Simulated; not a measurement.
# ZrNi4P, a composed functional: a self-consistent calculation at fixed positions

Program: an electronic-structure code (development build), plane waves with its own PAW datasets. The cell is disordered. It was generated, and needn't be a real material.

## Input

Lengths are in Å, energies in eV and positions fractional. Keys for the starting density, mixing and convergence are left out.

```yaml
crystal:
  lattice:
    - [4.582021, 0.093169, 0.085114]
    - [-0.34078, 4.160926, 0.824482]
    - [-0.635493, -0.41747, 4.129511]
  atoms:
    - { symbol: Zr, position: [0.834188, 0.859976, 0.194707] }
    - { symbol: Ni, position: [0.67461, 0.28425, 0.52601] }
    - { symbol: Ni, position: [0.174912, 0.301703, 0.452433] }
    - { symbol: Ni, position: [0.302087, 0.939985, 0.892385] }
    - { symbol: Ni, position: [0.037175, 0.421366, 0.919139] }
    - { symbol: P, position: [0.521971, 0.408122, 0.972932] }
kpoints:
  mp_grid: { grid: [4, 4, 4], shift: [0.0, 0.0, 0.0] }
magnetization:
  spin_polarized: false
scf:
  occupations: { method: fermi_dirac }
  lower_state_search: "off"
hamiltonian:
  pseudopotentials: { kind: paw }
  xc: { exchange: { slater: 0.23, rpw86: 0.77 }, correlation: pbesol }
basis:
  ecutwfc: 420
```

## Result

- Free energy: -28319.8436 eV per cell, -4719.9739 eV per atom (its zero depends on the PAW datasets)
- Energy extrapolated to zero smearing: -28319.7706 eV per cell
- Valence electrons: 89
- k-points at the start of the run: 36
- Spin: not polarised

Electrons near each atom are the smooth valence density's integral over a sphere (radii in Å: Zr 1.40, Ni 1.38, P 1.39). The spheres may overlap, only waves up to 11 Å⁻¹ are summed, and the values aren't ionic charges.

| Atom | Electrons |
|---|---|
| Zr 1 | 10.24 |
| Ni 2 | 18.20 |
| Ni 3 | 18.08 |
| Ni 4 | 17.98 |
| Ni 5 | 18.38 |
| P 6 | 5.26 |

Long-wave Fourier components of the smooth valence density, as its integral over the cell times exp(-iG·r), in electrons:

| h k l | d, Å | Re | Im |
|---|---|---|---|
| 1 0 0 | 4.538 | 11.4 | -10.8 |
| 0 1 0 | 4.228 | -4.81 | -26.8 |
| 0 0 1 | 4.140 | 1.17 | 8.06 |
| 1 0 -1 | 3.278 | -1.68 | -8.98 |
| 1 -1 0 | 3.162 | -12.9 | -0.54 |
| 0 1 1 | 3.116 | 9.23 | 23.8 |
| 1 1 0 | 3.029 | -13.3 | -9.45 |
| 1 0 1 | 2.878 | 16.1 | -13.1 |
| 0 1 -1 | 2.822 | 3.66 | 24.4 |
| 1 -1 -1 | 2.740 | -18.0 | 17.4 |
| 1 1 -1 | 2.463 | -21.6 | -13.5 |
| 1 1 1 | 2.426 | 2.29 | -9.97 |
| 1 -1 1 | 2.334 | -4.21 | -17.9 |
| 2 0 0 | 2.269 | -13.5 | -13.6 |

This state isn't known to be the ground state.
